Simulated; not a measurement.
# Ca2K2C3O9, a composed functional: a self-consistent calculation at fixed positions

Program: an electronic-structure code (development build), plane waves with its own PAW datasets. The cell is a known structure type with other elements put in, then strained and with its atoms displaced. It was generated, and needn't be a real material.

## Input

Lengths are in Å, energies in eV and positions fractional. Keys for the starting density, mixing and convergence are left out.

```yaml
crystal:
  lattice:
    - [-5.264196, -0.003747, -0.01338]
    - [0.005434, -5.872367, 3.790758]
    - [0.013791, 5.869532, 3.786357]
  atoms:
    - { symbol: Ca, position: [0.495572, 0.791946, 0.218212] }
    - { symbol: Ca, position: [0.494602, 0.213873, 0.781495] }
    - { symbol: K, position: [0.000764, 0.942115, 0.941158] }
    - { symbol: K, position: [0.500768, 0.608653, 0.623308] }
    - { symbol: C, position: [0.993929, 0.889554, 0.452034] }
    - { symbol: C, position: [0.992008, 0.46701, 0.858458] }
    - { symbol: O, position: [0.017744, 0.88034, 0.26687] }
    - { symbol: O, position: [0.013396, 0.266072, 0.853117] }
    - { symbol: O, position: [0.77079, 0.848992, 0.543336] }
    - { symbol: O, position: [0.226171, 0.549872, 0.861866] }
    - { symbol: O, position: [0.230954, 0.881576, 0.57009] }
    - { symbol: O, position: [0.770206, 0.561916, 0.855756] }
    - { symbol: C, position: [0.490739, 0.221717, 0.223535] }
    - { symbol: O, position: [0.490644, 0.036795, 0.044622] }
    - { symbol: O, position: [0.526641, 0.177389, 0.420485] }
    - { symbol: O, position: [0.501556, 0.410367, 0.207058] }
kpoints:
  mp_grid: { grid: [4, 3, 3], shift: [0.0, 0.5, 0.0] }
magnetization:
  spin_polarized: false
scf:
  occupations: { method: fermi_dirac }
  lower_state_search: "off"
hamiltonian:
  pseudopotentials: { kind: paw }
  xc: { exchange: r2scan, correlation: pbe }
basis:
  ecutwfc: 500
```

## Result

- Free energy: -12608.5369 eV per cell, -788.0336 eV per atom (its zero depends on the PAW datasets)
- Energy extrapolated to zero smearing: -12608.5369 eV per cell
- Valence electrons: 104
- k-points at the start of the run: 19
- Spin: not polarised

Electrons near each atom are the smooth valence density's integral over a sphere (radii in Å: Ca 1.40, K 1.40, C 1.06, O 0.95). The spheres may overlap, only waves up to 11 Å⁻¹ are summed, and the values aren't ionic charges.

| Atom | Electrons |
|---|---|
| Ca 1 | 8.30 |
| Ca 2 | 8.29 |
| K 3 | 7.91 |
| K 4 | 8.03 |
| C 5 | 4.92 |
| C 6 | 5.10 |
| O 7 | 5.97 |
| O 8 | 5.83 |
| O 9 | 5.80 |
| O 10 | 5.91 |
| O 11 | 5.74 |
| O 12 | 5.91 |
| C 13 | 4.63 |
| O 14 | 5.86 |
| O 15 | 5.68 |
| O 16 | 5.82 |

Long-wave Fourier components of the smooth valence density, as its integral over the cell times exp(-iG·r), in electrons:

| h k l | d, Å | Re | Im |
|---|---|---|---|
| 0 1 0 | 6.369 | 8.85 | 6.84 |
| 0 0 1 | 6.364 | 5.68 | 8.46 |
| 0 1 -1 | 5.871 | -11.4 | 3.09 |
| 1 0 0 | 5.264 | -15.1 | -0.88 |
| 1 0 -1 | 4.066 | 6.30 | -13.1 |
| 1 -1 0 | 4.064 | 6.94 | -11.7 |
| 1 1 0 | 4.051 | 5.78 | 9.12 |
| 1 0 1 | 4.046 | 7.69 | 9.31 |
| 1 1 -1 | 3.922 | -11.5 | 1.44 |
| 1 -1 1 | 3.917 | -9.78 | 1.29 |
| 0 1 1 | 3.788 | -0.75 | -21.0 |
| 0 2 -1 | 3.478 | -3.12 | -9.53 |
| 0 1 -2 | 3.476 | 1.55 | 11.8 |
| 0 2 0 | 3.184 | 0.20 | 8.05 |

This state isn't known to be the ground state.
